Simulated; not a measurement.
# Ta2LaZn2H6Cs2Be2, r2SCAN: a self-consistent calculation at fixed positions

Program: an electronic-structure code (development build), plane waves with its own PAW datasets. The cell is a stack of two films. It was generated, and needn't be a real material.

## Input

Lengths are in Å, energies in eV and positions fractional. Keys for the starting density, mixing and convergence are left out.

```yaml
crystal:
  lattice:
    - [6.485672, -0.029397, 0.017873]
    - [0.021041, -4.635724, 0.0222]
    - [0.031896, -0.05535, 11.691926]
  atoms:
    - { symbol: Ta, position: [0.280045, 0.3124, 0.147557] }
    - { symbol: Ta, position: [0.792746, 0.815785, 0.050944] }
    - { symbol: La, position: [0.53426, 0.820173, 0.250154] }
    - { symbol: Zn, position: [0.905111, 0.320392, 0.151669] }
    - { symbol: Zn, position: [0.166868, 0.816626, 0.049385] }
    - { symbol: H, position: [0.867713, 0.284805, 0.722907] }
    - { symbol: H, position: [0.371713, 0.594292, 0.536423] }
    - { symbol: Cs, position: [0.369772, 0.490655, 0.807771] }
    - { symbol: Cs, position: [0.870533, 0.383773, 0.452675] }
    - { symbol: H, position: [0.069472, 0.977327, 0.84782] }
    - { symbol: H, position: [0.572056, 0.894666, 0.414207] }
    - { symbol: H, position: [0.171185, 0.895285, 0.41627] }
    - { symbol: H, position: [0.671384, 0.984634, 0.849987] }
    - { symbol: Be, position: [0.873952, 0.078096, 0.804427] }
    - { symbol: Be, position: [0.368739, 0.804305, 0.458448] }
kpoints:
  mp_grid: { grid: [3, 4, 2], shift: [0.5, 0.0, 0.5] }
magnetization:
  spin_polarized: false
scf:
  occupations: { method: fermi_dirac }
  lower_state_search: "off"
hamiltonian:
  pseudopotentials: { kind: paw }
  xc: r2scan
basis:
  ecutwfc: 500
```

## Result

- Free energy: -44450.2199 eV per cell, -2963.3480 eV per atom (its zero depends on the PAW datasets)
- Energy extrapolated to zero smearing: -44450.0666 eV per cell
- Valence electrons: 89
- k-points at the start of the run: 12
- Spin: not polarised

Electrons near each atom are the smooth valence density's integral over a sphere (radii in Å: Ta 1.40, La 1.40, Zn 1.40, H 0.66, Cs 1.40, Be 1.31). The spheres may overlap, only waves up to 11 Å⁻¹ are summed, and the values aren't ionic charges.

| Atom | Electrons |
|---|---|
| Ta 1 | 11.01 |
| Ta 2 | 10.97 |
| La 3 | 8.46 |
| Zn 4 | 11.46 |
| Zn 5 | 11.46 |
| H 6 | 0.72 |
| H 7 | 0.72 |
| Cs 8 | 6.68 |
| Cs 9 | 6.69 |
| H 10 | 0.68 |
| H 11 | 0.77 |
| H 12 | 0.68 |
| H 13 | 0.67 |
| Be 14 | 2.17 |
| Be 15 | 2.32 |

Long-wave Fourier components of the smooth valence density, as its integral over the cell times exp(-iG·r), in electrons:

| h k l | d, Å | Re | Im |
|---|---|---|---|
| 0 0 1 | 11.691 | 29.3 | -28.7 |
| 1 0 0 | 6.485 | 7.17 | -1.89 |
| 0 0 2 | 5.846 | 3.50 | -20.9 |
| 1 0 1 | 5.684 | 10.5 | -8.85 |
| 1 0 -1 | 5.658 | 6.37 | -1.91 |
| 0 1 0 | 4.635 | -2.97 | 3.74 |
| 1 0 2 | 4.354 | 10.2 | -8.47 |
| 1 0 -2 | 4.330 | 15.4 | 12.7 |
| 0 1 1 | 4.323 | 3.69 | 5.62 |
| 0 1 -1 | 4.295 | 6.68 | 8.47 |
| 0 0 3 | 3.897 | -16.9 | -22.9 |
| 1 1 0 | 3.787 | 0.05 | -5.29 |
| 1 -1 0 | 3.755 | -1.50 | 10.7 |
| 0 1 2 | 3.649 | 0.10 | 15.2 |

This state isn't known to be the ground state.
